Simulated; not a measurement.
# Cl6B2Si, PBE: a self-consistent calculation at fixed positions

Program: an electronic-structure code (development build), plane waves with its own PAW datasets. The cell is a crystal's, with a point defect. It was generated, and needn't be a real material.

## Input

Lengths are in Å, energies in eV and positions fractional. Keys for the starting density, mixing and convergence are left out.

```yaml
crystal:
  lattice:
    - [3.052999, 5.35528, -0.066937]
    - [-3.158748, 5.416335, -0.122474]
    - [0.059829, -0.11781, 7.098373]
  atoms:
    - { symbol: Cl, position: [0.057737, 0.311897, 0.241669] }
    - { symbol: Cl, position: [0.704456, 0.372957, 0.747698] }
    - { symbol: Cl, position: [0.609691, 0.065122, 0.259304] }
    - { symbol: Cl, position: [0.96329, 0.660663, 0.759513] }
    - { symbol: Cl, position: [0.331249, 0.625704, 0.269535] }
    - { symbol: Cl, position: [0.399155, 0.923955, 0.739311] }
    - { symbol: B, position: [0.339075, 0.319374, 0.241235] }
    - { symbol: B, position: [0.685153, 0.661697, 0.753241] }
    - { symbol: Si, position: [0.125878, 0.841003, 0.526602] }
kpoints:
  mp_grid: { grid: [4, 4, 3], shift: [0.0, 0.5, 0.5] }
magnetization:
  spin_polarized: false
scf:
  occupations: { method: fermi_dirac }
  lower_state_search: "off"
hamiltonian:
  pseudopotentials: { kind: paw }
  xc: pbe
basis:
  ecutwfc: 420
```

## Result

- Free energy: -7426.4440 eV per cell, -825.1604 eV per atom (its zero depends on the PAW datasets)
- Energy extrapolated to zero smearing: -7426.3696 eV per cell
- Valence electrons: 52
- k-points at the start of the run: 24
- Spin: not polarised

Electrons near each atom are the smooth valence density's integral over a sphere (radii in Å: Cl 1.28, B 1.15, Si 1.40). The spheres may overlap, only waves up to 11 Å⁻¹ are summed, and the values aren't ionic charges.

| Atom | Electrons |
|---|---|
| Cl 1 | 6.33 |
| Cl 2 | 6.36 |
| Cl 3 | 6.45 |
| Cl 4 | 6.43 |
| Cl 5 | 6.35 |
| Cl 6 | 6.42 |
| B 7 | 3.53 |
| B 8 | 3.71 |
| Si 9 | 3.07 |

Long-wave Fourier components of the smooth valence density, as its integral over the cell times exp(-iG·r), in electrons:

| h k l | d, Å | Re | Im |
|---|---|---|---|
| 0 0 1 | 7.094 | -3.79 | 0.58 |
| 0 1 0 | 5.425 | -3.61 | 1.80 |
| 1 1 0 | 5.383 | -2.43 | -0.79 |
| 1 0 0 | 5.335 | -2.61 | -1.55 |
| 0 1 -1 | 4.377 | 8.19 | -1.05 |
| 1 1 -1 | 4.360 | -11.4 | -0.37 |
| 1 0 -1 | 4.269 | 8.79 | 0.37 |
| 1 0 1 | 4.259 | -9.18 | 3.29 |
| 0 1 1 | 4.245 | -11.1 | -3.12 |
| 1 1 1 | 4.220 | 5.45 | -0.54 |
| 0 0 2 | 3.547 | -26.6 | 0.26 |
| 1 2 0 | 3.133 | -6.06 | 1.61 |
| 1 -1 0 | 3.105 | -8.69 | -0.53 |
| 2 1 0 | 3.082 | -4.26 | -0.53 |

This state isn't known to be the ground state.
